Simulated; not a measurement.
# KGdS2, r2SCAN with spin-orbit coupling: a self-consistent calculation at fixed positions

Program: an electronic-structure code (development build), plane waves with its own PAW datasets. The cell matches entry 4004087 of the Crystallography Open Database, at 1.022 times its volume per atom.

## Input

Lengths are in Å, energies in eV and positions fractional. Keys for the starting density, mixing and convergence are left out.

```yaml
crystal:
  lattice:
    - [2.05334, 3.55648, 0.0]
    - [-2.05334, 3.55648, 0.0]
    - [0.0, -2.370987, 7.358638]
  atoms:
    - { symbol: K, position: [0.0, 0.0, 0.0] }
    - { symbol: Gd, position: [0.5, 0.5, 0.5], spin: 7, spin_axis: [0.0, -0.30668, 0.95181] }
    - { symbol: S, position: [0.2416, 0.2416, 0.7248] }
    - { symbol: S, position: [0.7584, 0.7584, 0.2752] }
kpoints:
  mp_grid: { grid: [5, 5, 3], shift: [0.5, 0.5, 0.5] }
magnetization:
  noncollinear: true
  spin_orbit: true
scf:
  occupations: { method: gaussian, width: 0.0261 }
hamiltonian:
  pseudopotentials: { kind: paw_fr }
  xc: r2scan
basis:
  ecutwfc: 500
```

## Result

- Free energy: -12688.7878 eV per cell, -3172.1970 eV per atom (its zero depends on the PAW datasets)
- Energy extrapolated to zero smearing: -12688.7878 eV per cell
- Valence electrons: 39
- k-points at the start of the run: 24
- Spin: spinor wavefunctions
- Total spin moment of the cell: about (0.0, -2.1, 6.6) μB

Electrons near each atom are the smooth valence density's integral over a sphere (radii in Å: K 1.40, Gd 1.40, S 1.32). The spheres may overlap, only waves up to 11 Å⁻¹ are summed, and the values aren't ionic charges. The spin moments are the program's own, under a smooth weight round each atom that overlaps its neighbours', so an atom can show some of a neighbour's spin and they needn't add up to the total.

| Atom | Electrons | Spin moment (x, y, z), μB |
|---|---|---|
| K 1 | 7.87 | 0.00, 0.00, 0.00 |
| Gd 2 | 15.51 | 0.00, -2.06, 6.38 |
| S 3 | 5.36 | 0.00, 0.01, -0.03 |
| S 4 | 5.36 | 0.00, 0.01, -0.03 |

Long-wave Fourier components of the smooth valence density, as its integral over the cell times exp(-iG·r), in electrons:

| h k l | d, Å | Re | Im |
|---|---|---|---|
| 0 0 1 | 7.359 | -9.71 | 0.00 |
| 0 0 2 | 3.679 | 11.0 | 0.00 |
| 0 1 0 | 3.511 | -5.51 | 0.00 |
| 1 0 0 | 3.511 | -5.51 | 0.00 |
| 1 1 -1 | 3.511 | -5.51 | 0.00 |
| 0 1 -1 | 3.385 | 10.5 | 0.00 |
| 1 0 -1 | 3.385 | 10.5 | 0.00 |
| 1 1 0 | 3.385 | 10.5 | 0.00 |
| 0 1 1 | 2.990 | 20.6 | 0.00 |
| 1 0 1 | 2.990 | 20.6 | 0.00 |
| 1 1 -2 | 2.990 | 20.6 | 0.00 |
| 0 1 -2 | 2.770 | -3.73 | 0.00 |
| 1 0 -2 | 2.770 | -3.73 | 0.00 |
| 1 1 1 | 2.770 | -3.73 | 0.00 |

This state isn't known to be the ground state.
